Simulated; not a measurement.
# F6Ru2, r2SCAN: a self-consistent calculation at fixed positions

Program: an electronic-structure code (development build), plane waves with its own PAW datasets. The cell is a known structure type with other elements put in, at an estimated volume. It was generated, and needn't be a real material.

## Input

Lengths are in Å, energies in eV and positions fractional. Keys for the starting density, mixing and convergence are left out.

```yaml
crystal:
  lattice:
    - [2.217217, -1.586204, -4.010061]
    - [0.0, 2.726178, -4.010061]
    - [3.085083, 1.586204, 4.010061]
  atoms:
    - { symbol: F, position: [0.917, 0.583, 0.75] }
    - { symbol: F, position: [0.25, 0.917, 0.75] }
    - { symbol: F, position: [0.583, 0.25, 0.75] }
    - { symbol: F, position: [0.083, 0.417, 0.25] }
    - { symbol: F, position: [0.75, 0.083, 0.25] }
    - { symbol: F, position: [0.417, 0.75, 0.25] }
    - { symbol: Ru, position: [0.0, 0.0, 0.0] }
    - { symbol: Ru, position: [0.5, 0.5, 0.5] }
kpoints:
  mp_grid: { grid: [5, 5, 4], shift: [0.5, 0.5, 0.5] }
magnetization:
  spin_polarized: false
scf:
  occupations: { method: fermi_dirac }
  lower_state_search: "off"
hamiltonian:
  pseudopotentials: { kind: paw }
  xc: r2scan
basis:
  ecutwfc: 500
```

## Result

- Free energy: -16637.0563 eV per cell, -2079.6320 eV per atom (its zero depends on the PAW datasets)
- Energy extrapolated to zero smearing: -16636.9250 eV per cell
- Valence electrons: 74
- k-points at the start of the run: 30
- Spin: not polarised

Electrons near each atom are the smooth valence density's integral over a sphere (radii in Å: F 0.96, Ru 1.40). The spheres may overlap, only waves up to 11 Å⁻¹ are summed, and the values aren't ionic charges.

| Atom | Electrons |
|---|---|
| F 1 | 6.77 |
| F 2 | 6.77 |
| F 3 | 6.77 |
| F 4 | 6.77 |
| F 5 | 6.77 |
| F 6 | 6.77 |
| Ru 7 | 15.53 |
| Ru 8 | 15.53 |

Long-wave Fourier components of the smooth valence density, as its integral over the cell times exp(-iG·r), in electrons:

| h k l | d, Å | Re | Im |
|---|---|---|---|
| 1 1 0 | 3.566 | 21.5 | 0.00 |
| 0 1 -1 | 3.566 | 21.5 | 0.00 |
| 1 0 -1 | 3.566 | 21.5 | 0.00 |
| 1 0 1 | 2.632 | 16.8 | 0.00 |
| 1 1 -2 | 2.632 | 16.8 | 0.00 |
| 0 1 1 | 2.632 | 16.8 | 0.00 |
| 1 2 -1 | 2.425 | 1.10 | 0.00 |
| 2 1 -1 | 2.425 | 1.10 | 0.00 |
| 1 -1 0 | 2.425 | 1.10 | 0.00 |
| 0 0 2 | 2.252 | -12.8 | 0.00 |
| 2 1 0 | 2.135 | -22.0 | 0.00 |
| 1 2 0 | 2.135 | 22.0 | 0.00 |
| 1 2 -2 | 2.135 | -22.0 | 0.00 |
| 2 1 -2 | 2.135 | 22.0 | 0.00 |

This state isn't known to be the ground state.
